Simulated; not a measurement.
# Si4La4Ir4, a composed functional +U: a self-consistent calculation at fixed positions

Program: an electronic-structure code (development build), plane waves with its own PAW datasets. The cell is a known structure type with other elements put in, then strained and with its atoms displaced. It was generated, and needn't be a real material.

## Input

Lengths are in Å, energies in eV and positions fractional. Keys for the starting density, mixing and convergence are left out.

```yaml
crystal:
  lattice:
    - [6.48326, -0.137222, 0.056692]
    - [-0.137222, 6.528683, 0.012701]
    - [0.056692, 0.012701, 6.558149]
  atoms:
    - { symbol: Si, position: [0.897587, 0.905713, 0.907285] }
    - { symbol: Si, position: [0.539305, 0.079562, 0.432833] }
    - { symbol: Si, position: [0.444613, 0.609677, 0.102188] }
    - { symbol: Si, position: [0.077797, 0.396883, 0.611433] }
    - { symbol: La, position: [0.626024, 0.661935, 0.605726] }
    - { symbol: La, position: [0.879381, 0.380978, 0.130798] }
    - { symbol: La, position: [0.153212, 0.889736, 0.403996] }
    - { symbol: La, position: [0.386625, 0.105842, 0.880163] }
    - { symbol: Ir, position: [0.353748, 0.317175, 0.344267] }
    - { symbol: Ir, position: [0.177876, 0.660284, 0.811312] }
    - { symbol: Ir, position: [0.810015, 0.157621, 0.647045] }
    - { symbol: Ir, position: [0.65157, 0.82907, 0.131087] }
kpoints:
  mp_grid: { grid: [3, 3, 3], shift: [0.5, 0.0, 0.0] }
magnetization:
  spin_polarized: false
scf:
  occupations: { method: fermi_dirac }
  lower_state_search: "off"
hamiltonian:
  pseudopotentials: { kind: paw }
  xc: { exchange: { b88: 0.56, slater: 0.44 }, correlation: pbe }
  hubbard:
    projectors: all-electron-ortho-atomic
    sites: [{ species: Ir, l: d, u_eff: 1.29 }]
basis:
  ecutwfc: 420
```

## Result

- Free energy: -74308.0010 eV per cell, -6192.3334 eV per atom (its zero depends on the PAW datasets)
- Energy extrapolated to zero smearing: -74307.9091 eV per cell
- Valence electrons: 128
- k-points at the start of the run: 14
- Spin: not polarised

Electrons near each atom are the smooth valence density's integral over a sphere (radii in Å: Si 1.40, La 1.40, Ir 1.40). The spheres may overlap, only waves up to 11 Å⁻¹ are summed, and the values aren't ionic charges.

| Atom | Electrons |
|---|---|
| Si 1 | 3.74 |
| Si 2 | 4.24 |
| Si 3 | 4.45 |
| Si 4 | 3.76 |
| La 5 | 8.17 |
| La 6 | 8.08 |
| La 7 | 8.23 |
| La 8 | 8.17 |
| Ir 9 | 16.22 |
| Ir 10 | 16.08 |
| Ir 11 | 16.18 |
| Ir 12 | 16.54 |

Eigenvalues of the Hubbard occupation matrices (for one spin):

- Ir 9 5d: 0.78 0.79 0.83 0.85 0.86
- Ir 10 5d: 0.79 0.80 0.81 0.84 0.85
- Ir 11 5d: 0.78 0.79 0.83 0.85 0.85
- Ir 12 5d: 0.80 0.80 0.84 0.85 0.87

Long-wave Fourier components of the smooth valence density, as its integral over the cell times exp(-iG·r), in electrons:

| h k l | d, Å | Re | Im |
|---|---|---|---|
| 0 0 1 | 6.557 | -3.53 | 3.08 |
| 0 1 0 | 6.524 | 4.29 | 1.65 |
| 1 0 0 | 6.478 | -7.93 | 0.20 |
| 1 -1 0 | 4.697 | -3.94 | 13.3 |
| 1 0 1 | 4.649 | -0.68 | 17.4 |
| 0 1 1 | 4.635 | -5.17 | 17.5 |
| 0 1 -1 | 4.615 | 3.08 | 14.8 |
| 1 0 -1 | 4.569 | -1.42 | -11.4 |
| 1 1 0 | 4.503 | -2.86 | 11.5 |
| 1 -1 1 | 3.836 | -11.4 | -19.4 |
| 1 -1 -1 | 3.801 | -3.14 | 26.5 |
| 1 1 1 | 3.739 | -18.6 | 17.2 |
| 1 1 -1 | 3.686 | -7.12 | -23.0 |
| 0 0 2 | 3.279 | -10.9 | -4.23 |

This state isn't known to be the ground state.
